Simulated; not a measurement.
# Bi2Sn2Sr3, a composed functional: a self-consistent calculation at fixed positions

Program: an electronic-structure code (development build), plane waves with its own PAW datasets. The cell is a known structure type with other elements put in, at an estimated volume. It was generated, and needn't be a real material.

## Input

Lengths are in Å, energies in eV and positions fractional. Keys for the starting density, mixing and convergence are left out.

```yaml
crystal:
  lattice:
    - [0.0, 0.0, 5.30319]
    - [4.65829, 0.0, 0.0]
    - [2.329145, 10.461379, -2.651595]
  atoms:
    - { symbol: Bi, position: [0.4378, 0.0622, 0.8756] }
    - { symbol: Bi, position: [0.5622, 0.9378, 0.1244] }
    - { symbol: Sn, position: [0.3629, 0.6371, 0.7258] }
    - { symbol: Sn, position: [0.6371, 0.3629, 0.2742] }
    - { symbol: Sr, position: [0.0, 0.5, 0.0] }
    - { symbol: Sr, position: [0.1829, 0.8171, 0.3658] }
    - { symbol: Sr, position: [0.8171, 0.1829, 0.6342] }
kpoints:
  mp_grid: { grid: [3, 3, 1], shift: [0, 0, 0] }
magnetization:
  spin_polarized: false
scf:
  occupations: { method: fermi_dirac, width: 0.0737 }
hamiltonian:
  pseudopotentials: { kind: paw }
  xc:
    exchange: pbe
    correlation: pbe
    exx: { coeff: 0.416, omega: 0.141 }
basis:
  ecutwfc: 420
```

## Result

The hybrid ran on the mesh above. Its free energy and density were then corrected to a 4×4×2 mesh, by adding the change that a PBE run showed between the two meshes.

- Free energy: -47515.8375 eV per cell, -6787.9768 eV per atom (its zero depends on the PAW datasets)
- Valence electrons: 88
- k-points at the start of the run: 5
- Spin: not polarised

Electrons near each atom are the smooth valence density's integral over a sphere (radii in Å: Bi 1.40, Sn 1.40, Sr 1.40). The spheres may overlap, only waves up to 11 Å⁻¹ are summed, and the values aren't ionic charges.

| Atom | Electrons |
|---|---|
| Bi 1 | 13.11 |
| Bi 2 | 13.11 |
| Sn 3 | 12.29 |
| Sn 4 | 12.29 |
| Sr 5 | 7.93 |
| Sr 6 | 7.94 |
| Sr 7 | 7.94 |

Long-wave Fourier components of the smooth valence density, as its integral over the cell times exp(-iG·r), in electrons:

| h k l | d, Å | Re | Im |
|---|---|---|---|
| 0 0 1 | 10.461 | 13.0 | 0.00 |
| 0 0 2 | 5.231 | -16.4 | 0.00 |
| 1 0 0 | 5.141 | -23.5 | 0.00 |
| 1 0 -1 | 5.141 | -23.5 | 0.00 |
| 0 1 0 | 4.547 | 5.22 | 0.00 |
| 0 1 1 | 4.547 | 5.18 | 0.00 |
| 1 0 1 | 4.221 | 3.74 | 0.00 |
| 1 0 -2 | 4.221 | 3.70 | 0.00 |
| 0 1 2 | 3.874 | 7.63 | 0.00 |
| 0 1 -1 | 3.874 | 7.66 | 0.00 |
| 1 1 0 | 3.500 | 5.45 | 0.00 |
| 1 -1 -1 | 3.500 | 5.42 | 0.00 |
| 0 0 3 | 3.487 | 9.50 | 0.00 |
| 1 1 1 | 3.319 | -27.0 | 0.00 |

This state isn't known to be the ground state.
